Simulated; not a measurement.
# Sc2Au2Ge2, r2SCAN: a self-consistent calculation at fixed positions

Program: an electronic-structure code (development build), plane waves with its own PAW datasets. The cell is a known structure type with other elements put in, then strained and with its atoms displaced. It was generated, and needn't be a real material.

## Input

Lengths are in Å, energies in eV and positions fractional. Keys for the starting density, mixing and convergence are left out.

```yaml
crystal:
  lattice:
    - [4.316363, 0.001338, -0.014959]
    - [-2.157023, 3.743112, 0.016317]
    - [-0.024161, 0.016482, 6.939334]
  atoms:
    - { symbol: Sc, position: [0.000942, 0.990137, 0.495002] }
    - { symbol: Au, position: [0.654376, 0.326889, 0.228185] }
    - { symbol: Au, position: [0.632576, 0.321035, 0.787528] }
    - { symbol: Sc, position: [0.003812, 0.022698, 0.993192] }
    - { symbol: Ge, position: [0.339432, 0.669371, 0.295685] }
    - { symbol: Ge, position: [0.313577, 0.702786, 0.692539] }
kpoints:
  mp_grid: { grid: [5, 5, 3], shift: [0.5, 0.0, 0.5] }
magnetization:
  spin_polarized: false
scf:
  occupations: { method: fermi_dirac }
  lower_state_search: "off"
hamiltonian:
  pseudopotentials: { kind: paw }
  xc: r2scan
basis:
  ecutwfc: 500
```

## Result

- Free energy: -39218.2828 eV per cell, -6536.3805 eV per atom (its zero depends on the PAW datasets)
- Energy extrapolated to zero smearing: -39218.2626 eV per cell
- Valence electrons: 88
- k-points at the start of the run: 38
- Spin: not polarised

Electrons near each atom are the smooth valence density's integral over a sphere (radii in Å: Sc 1.40, Au 1.40, Ge 1.40). The spheres may overlap, only waves up to 11 Å⁻¹ are summed, and the values aren't ionic charges.

| Atom | Electrons |
|---|---|
| Sc 1 | 9.50 |
| Au 2 | 18.12 |
| Au 3 | 18.11 |
| Sc 4 | 9.43 |
| Ge 5 | 13.24 |
| Ge 6 | 13.23 |

Long-wave Fourier components of the smooth valence density, as the integral over the cell of the density times exp(-iG·r), in electrons:

| h k l | d, Å | Re | Im |
|---|---|---|---|
| 0 0 1 | 6.939 | -1.83 | -0.50 |
| 0 1 0 | 3.744 | -6.11 | -5.49 |
| 1 0 0 | 3.740 | -12.3 | 2.25 |
| 1 -1 0 | 3.738 | -10.5 | -8.25 |
| 0 0 2 | 3.470 | -26.9 | 2.25 |
| 1 -1 -1 | 3.303 | -0.55 | -6.56 |
| 0 1 1 | 3.301 | -0.23 | -9.08 |
| 1 0 -1 | 3.298 | -1.86 | 8.92 |
| 0 1 -1 | 3.288 | 0.82 | -14.2 |
| 1 0 1 | 3.288 | 1.70 | 9.68 |
| 1 -1 1 | 3.280 | 4.90 | -9.15 |
| 1 -1 -2 | 2.554 | 25.8 | 3.67 |
| 0 1 2 | 2.551 | 27.5 | 2.76 |
| 1 0 -2 | 2.548 | 30.9 | -1.25 |

This state isn't known to be the ground state.
